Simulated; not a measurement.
# CoBr2, PBE: a self-consistent calculation at fixed positions

Program: an electronic-structure code (development build), plane waves with its own PAW datasets. The cell is a known structure type with other elements put in, then strained and with its atoms displaced. It was generated, and needn't be a real material.

## Input

Lengths are in Å, energies in eV and positions fractional. Keys for the starting density, mixing and convergence are left out.

```yaml
crystal:
  lattice:
    - [1.779356, 3.171211, -0.041747]
    - [-1.946605, 3.267773, 0.082876]
    - [-2.095162, 1.16037, 6.100725]
  atoms:
    - { symbol: Co, position: [0.018435, 0.043206, 0.964503] }
    - { symbol: Br, position: [0.222184, 0.507523, 0.725154] }
    - { symbol: Br, position: [0.687085, 0.561556, 0.249189] }
kpoints:
  mp_grid: { grid: [6, 6, 3], shift: [0.5, 0.0, 0.5] }
magnetization:
  spin_polarized: false
scf:
  occupations: { method: cold, width: 0.1214 }
  lower_state_search: "off"
hamiltonian:
  pseudopotentials: { kind: paw }
  xc: pbe
basis:
  ecutwfc: 420
```

## Result

- Free energy: -10692.2761 eV per cell, -3564.0920 eV per atom (its zero depends on the PAW datasets)
- Energy extrapolated to zero smearing: -10692.2692 eV per cell
- Valence electrons: 31
- k-points at the start of the run: 54
- Spin: not polarised

Electrons near each atom are the smooth valence density's integral over a sphere (radii in Å: Co 1.39, Br 1.40). The spheres may overlap, only waves up to 11 Å⁻¹ are summed, and the values aren't ionic charges.

| Atom | Electrons |
|---|---|
| Co 1 | 16.24 |
| Br 2 | 6.06 |
| Br 3 | 6.01 |

Long-wave Fourier components of the smooth valence density, as the integral over the cell of the density times exp(-iG·r), in electrons:

| h k l | d, Å | Re | Im |
|---|---|---|---|
| 0 0 1 | 6.021 | 14.3 | 3.32 |
| 0 1 1 | 3.276 | 14.6 | -0.84 |
| 1 1 0 | 3.161 | 11.5 | -4.90 |
| 1 0 0 | 3.075 | 11.9 | -1.66 |
| 1 1 1 | 3.040 | 6.78 | -2.96 |
| 0 1 0 | 3.030 | 6.62 | -2.18 |
| 1 0 -1 | 3.022 | 6.35 | -5.39 |
| 0 0 2 | 3.011 | 5.76 | 4.56 |
| 0 1 2 | 2.745 | 16.2 | 1.85 |
| 1 1 -1 | 2.607 | 13.6 | -6.78 |
| 1 0 1 | 2.522 | 14.8 | 2.55 |
| 1 0 -2 | 2.437 | 10.2 | -5.87 |
| 1 1 2 | 2.414 | 11.7 | 0.79 |
| 0 1 -1 | 2.359 | 9.25 | -5.10 |

This state isn't known to be the ground state. Spin polarisation was switched off, and a magnetic state may lie much lower.
